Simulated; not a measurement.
# S4Ta2, r2SCAN: a self-consistent calculation at fixed positions

Program: an electronic-structure code (development build), plane waves with its own PAW datasets. The cell is a known structure type with other elements put in, at an estimated volume. It was generated, and needn't be a real material.

## Input

Lengths are in Å, energies in eV and positions fractional. Keys for the starting density, mixing and convergence are left out.

```yaml
crystal:
  lattice:
    - [3.667246, 0.0, 0.0]
    - [0.0, 3.667246, 0.0]
    - [0.0, 0.0, 7.492964]
  atoms:
    - { symbol: S, position: [0.0, 0.0, 0.0] }
    - { symbol: S, position: [0.5, 0.5, 0.0] }
    - { symbol: S, position: [0.5, 0.0, 0.63] }
    - { symbol: S, position: [0.0, 0.5, 0.37] }
    - { symbol: Ta, position: [0.5, 0.0, 0.27] }
    - { symbol: Ta, position: [0.0, 0.5, 0.73] }
kpoints:
  mp_grid: { grid: [5, 5, 3], shift: [0.0, 0.0, 0.5] }
magnetization:
  spin_polarized: false
scf:
  occupations: { method: methfessel_paxton, width: 0.2645 }
  lower_state_search: "off"
hamiltonian:
  pseudopotentials: { kind: paw }
  xc: r2scan
basis:
  ecutwfc: 500
```

## Result

- Free energy: -23513.0898 eV per cell, -3918.8483 eV per atom (its zero depends on the PAW datasets)
- Energy extrapolated to zero smearing: -23513.0879 eV per cell
- Valence electrons: 50
- k-points at the start of the run: 12
- Spin: not polarised

Electrons near each atom are the smooth valence density's integral over a sphere (radii in Å: S 1.32, Ta 1.40). The spheres may overlap, only waves up to 11 Å⁻¹ are summed, and the values aren't ionic charges.

| Atom | Electrons |
|---|---|
| S 1 | 5.44 |
| S 2 | 5.44 |
| S 3 | 5.47 |
| S 4 | 5.47 |
| Ta 5 | 10.96 |
| Ta 6 | 10.96 |

Long-wave Fourier components of the smooth valence density, as the integral over the cell of the density times exp(-iG·r), in electrons:

| h k l | d, Å | Re | Im |
|---|---|---|---|
| 0 0 1 | 7.493 | 0.44 | 0.00 |
| 0 0 2 | 3.747 | -9.08 | 0.00 |
| 0 1 1 | 3.294 | 0.00 | -9.87 |
| 0 1 -1 | 3.294 | 0.00 | 9.87 |
| 1 0 1 | 3.294 | 0.00 | 9.87 |
| 1 0 -1 | 3.294 | 0.00 | -9.87 |
| 0 1 2 | 2.621 | 0.00 | -1.37 |
| 0 1 -2 | 2.621 | 0.00 | 1.37 |
| 1 0 2 | 2.621 | 0.00 | 1.37 |
| 1 0 -2 | 2.621 | 0.00 | -1.37 |
| 1 1 0 | 2.593 | -10.8 | 0.00 |
| 1 -1 0 | 2.593 | -10.8 | 0.00 |
| 0 0 3 | 2.498 | 9.93 | 0.00 |
| 1 1 1 | 2.450 | 6.96 | 0.00 |

This state isn't known to be the ground state.
